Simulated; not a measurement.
# Na2Ge2Al2, PBE: a self-consistent calculation at fixed positions

Program: an electronic-structure code (development build), plane waves with its own PAW datasets. The cell is disordered. It was generated, and needn't be a real material.

## Input

Lengths are in Å, energies in eV and positions fractional. Keys for the starting density, mixing and convergence are left out.

```yaml
crystal:
  lattice:
    - [4.807252, 0.963438, 0.384897]
    - [-1.050096, 5.155051, 0.311319]
    - [-0.557662, -0.09079, 5.010562]
  atoms:
    - { symbol: Na, position: [0.560535, 0.598601, 0.337839] }
    - { symbol: Na, position: [0.069997, 0.60063, 0.740587] }
    - { symbol: Ge, position: [0.35093, 0.094333, 0.395903] }
    - { symbol: Ge, position: [0.858295, 0.148462, 0.516611] }
    - { symbol: Al, position: [0.975148, 0.115612, 0.022855] }
    - { symbol: Al, position: [0.567352, 0.866998, 0.826168] }
kpoints:
  mp_grid: { grid: [4, 4, 4], shift: [0.5, 0.0, 0.0] }
magnetization:
  spin_polarized: false
scf:
  occupations: { method: fermi_dirac }
  lower_state_search: "off"
hamiltonian:
  pseudopotentials: { kind: paw }
  xc: pbe
basis:
  ecutwfc: 420
```

## Result

- Free energy: -12635.8650 eV per cell, -2105.9775 eV per atom (its zero depends on the PAW datasets)
- Energy extrapolated to zero smearing: -12635.8235 eV per cell
- Valence electrons: 52
- k-points at the start of the run: 32
- Spin: not polarised

Electrons near each atom are the smooth valence density's integral over a sphere (radii in Å: Na 1.40, Ge 1.40, Al 1.40). The spheres may overlap, only waves up to 11 Å⁻¹ are summed, and the values aren't ionic charges.

| Atom | Electrons |
|---|---|
| Na 1 | 8.39 |
| Na 2 | 8.39 |
| Ge 3 | 12.99 |
| Ge 4 | 13.12 |
| Al 5 | 2.08 |
| Al 6 | 2.08 |

Long-wave Fourier components of the smooth valence density, as the integral over the cell of the density times exp(-iG·r), in electrons:

| h k l | d, Å | Re | Im |
|---|---|---|---|
| 0 1 0 | 5.260 | 7.04 | -7.16 |
| 0 0 1 | 5.029 | -23.6 | -3.61 |
| 1 0 0 | 4.915 | 0.33 | 0.21 |
| 0 1 1 | 3.756 | -13.3 | 5.60 |
| 1 1 0 | 3.598 | 1.02 | -4.68 |
| 1 -1 0 | 3.585 | -2.83 | 1.60 |
| 1 0 -1 | 3.576 | 3.06 | -18.0 |
| 0 1 -1 | 3.525 | -4.88 | 15.5 |
| 1 0 1 | 3.457 | 0.78 | 13.3 |
| 1 -1 -1 | 3.018 | 4.71 | 10.4 |
| 1 1 1 | 2.952 | -16.2 | 5.21 |
| 1 1 -1 | 2.901 | 8.35 | 5.32 |
| 1 -1 1 | 2.830 | -4.41 | -13.7 |
| 0 2 0 | 2.630 | 4.62 | -28.5 |

This state isn't known to be the ground state.
